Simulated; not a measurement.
# CdSr2N, a composed functional: a self-consistent calculation at fixed positions

Program: an electronic-structure code (development build), plane waves with its own PAW datasets. The cell is a known structure type with other elements put in, at an estimated volume. It was generated, and needn't be a real material.

## Input

Lengths are in Å, energies in eV and positions fractional. Keys for the starting density, mixing and convergence are left out.

```yaml
crystal:
  lattice:
    - [3.802245, 0.0, 0.0]
    - [-1.901123, 3.292846, 0.0]
    - [0.0, -2.195227, 7.296126]
  atoms:
    - { symbol: Cd, position: [0.0, 0.0, 0.0] }
    - { symbol: Sr, position: [0.22397, 0.44794, 0.67191] }
    - { symbol: Sr, position: [0.77603, 0.55206, 0.32809] }
    - { symbol: "N", position: [0.5, 0.0, 0.5] }
kpoints:
  mp_grid: { grid: [6, 6, 3], shift: [0.0, 0.0, 0.5] }
magnetization:
  spin_polarized: false
scf:
  occupations: { method: fermi_dirac, width: 0.0674 }
  lower_state_search: "off"
hamiltonian:
  pseudopotentials: { kind: paw }
  xc: { exchange: { rpbe: 0.28, rpw86: 0.72 }, correlation: vwn5 }
basis:
  ecutwfc: 420
```

## Result

- Free energy: -15974.6960 eV per cell, -3993.6740 eV per atom (its zero depends on the PAW datasets)
- Energy extrapolated to zero smearing: -15974.6852 eV per cell
- Valence electrons: 45
- k-points at the start of the run: 34
- Spin: not polarised

Electrons near each atom are the smooth valence density's integral over a sphere (radii in Å: Cd 1.40, Sr 1.40, N 1.02). The spheres may overlap, only waves up to 11 Å⁻¹ are summed, and the values aren't ionic charges.

| Atom | Electrons |
|---|---|
| Cd 1 | 18.83 |
| Sr 2 | 8.24 |
| Sr 3 | 8.24 |
| N 4 | 4.84 |

Long-wave Fourier components of the smooth valence density, as its integral over the cell times exp(-iG·r), in electrons:

| h k l | d, Å | Re | Im |
|---|---|---|---|
| 0 0 1 | 7.296 | 5.68 | 0.00 |
| 0 0 2 | 3.648 | 13.1 | 0.00 |
| 1 0 0 | 3.256 | 11.9 | 0.00 |
| 1 -1 0 | 3.256 | 11.9 | 0.00 |
| 0 1 -1 | 3.256 | 11.9 | 0.00 |
| 1 0 -1 | 3.153 | 8.29 | 0.00 |
| 1 -1 1 | 3.153 | 8.29 | 0.00 |
| 0 1 0 | 3.153 | 8.29 | 0.00 |
| 1 0 1 | 2.821 | 23.3 | 0.00 |
| 1 -1 -1 | 2.821 | 23.3 | 0.00 |
| 0 1 -2 | 2.821 | 23.3 | 0.00 |
| 1 0 -2 | 2.631 | 14.8 | 0.00 |
| 1 -1 2 | 2.631 | 14.8 | 0.00 |
| 0 1 1 | 2.631 | 14.8 | 0.00 |

This state isn't known to be the ground state.
